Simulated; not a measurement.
# Tm2S6Mn2, a composed functional: a self-consistent calculation at fixed positions

Program: an electronic-structure code (development build), plane waves with its own PAW datasets. The cell is a known structure type with other elements put in, at an estimated volume. It was generated, and needn't be a real material.

## Input

Lengths are in Å, energies in eV and positions fractional. Keys for the starting density, mixing and convergence are left out.

```yaml
crystal:
  lattice:
    - [3.784172, 0.0, 0.0]
    - [1.892086, -6.006659, 0.0]
    - [0.0, 0.0, -8.720852]
  atoms:
    - { symbol: Tm, position: [0.74907, 0.50186, 0.75] }
    - { symbol: Tm, position: [0.25093, 0.49814, 0.25] }
    - { symbol: S, position: [0.08274, 0.83452, 0.75] }
    - { symbol: S, position: [0.91726, 0.16548, 0.25] }
    - { symbol: Mn, position: [0.0, 0.0, 0.0] }
    - { symbol: Mn, position: [0.0, 0.0, 0.5] }
    - { symbol: S, position: [0.35502, 0.28996, 0.94136] }
    - { symbol: S, position: [0.64498, 0.71004, 0.44136] }
    - { symbol: S, position: [0.64498, 0.71004, 0.05864] }
    - { symbol: S, position: [0.35502, 0.28996, 0.55864] }
kpoints:
  mp_grid: { grid: [5, 3, 2], shift: [0.5, 0.0, 0.0] }
magnetization:
  spin_polarized: false
scf:
  occupations: { method: fermi_dirac }
  lower_state_search: standard
hamiltonian:
  pseudopotentials: { kind: paw }
  xc: { exchange: r2scan, correlation: pbe }
basis:
  ecutwfc: 500
```

## Result

- Free energy: -39091.4158 eV per cell, -3909.1416 eV per atom (its zero depends on the PAW datasets)
- Energy extrapolated to zero smearing: -39090.9134 eV per cell
- Valence electrons: 112
- k-points at the start of the run: 16
- Spin: not polarised

Electrons near each atom are the smooth valence density's integral over a sphere (radii in Å: Tm 1.40, S 1.32, Mn 1.40). The spheres may overlap, only waves up to 11 Å⁻¹ are summed, and the values aren't ionic charges.

| Atom | Electrons |
|---|---|
| Tm 1 | 20.75 |
| Tm 2 | 20.75 |
| S 3 | 5.39 |
| S 4 | 5.39 |
| Mn 5 | 14.12 |
| Mn 6 | 14.12 |
| S 7 | 5.30 |
| S 8 | 5.30 |
| S 9 | 5.30 |
| S 10 | 5.30 |

Long-wave Fourier components of the smooth valence density, as its integral over the cell times exp(-iG·r), in electrons:

| h k l | d, Å | Re | Im |
|---|---|---|---|
| 0 1 0 | 6.007 | -13.8 | 0.00 |
| 0 1 1 | 4.947 | -1.95 | 0.00 |
| 0 1 -1 | 4.947 | 1.95 | 0.00 |
| 0 0 2 | 4.360 | -8.73 | 0.00 |
| 1 0 0 | 3.609 | 19.9 | 0.00 |
| 1 1 0 | 3.609 | 19.9 | 0.00 |
| 0 1 2 | 3.529 | 50.7 | 0.00 |
| 0 1 -2 | 3.529 | 50.7 | 0.00 |
| 1 0 1 | 3.335 | -26.5 | 0.00 |
| 1 0 -1 | 3.335 | 26.5 | 0.00 |
| 1 1 1 | 3.335 | 26.5 | 0.00 |
| 1 1 -1 | 3.335 | -26.5 | 0.00 |
| 0 2 0 | 3.003 | 40.3 | 0.00 |
| 0 2 1 | 2.840 | -4.99 | 0.00 |

This state isn't known to be the ground state.
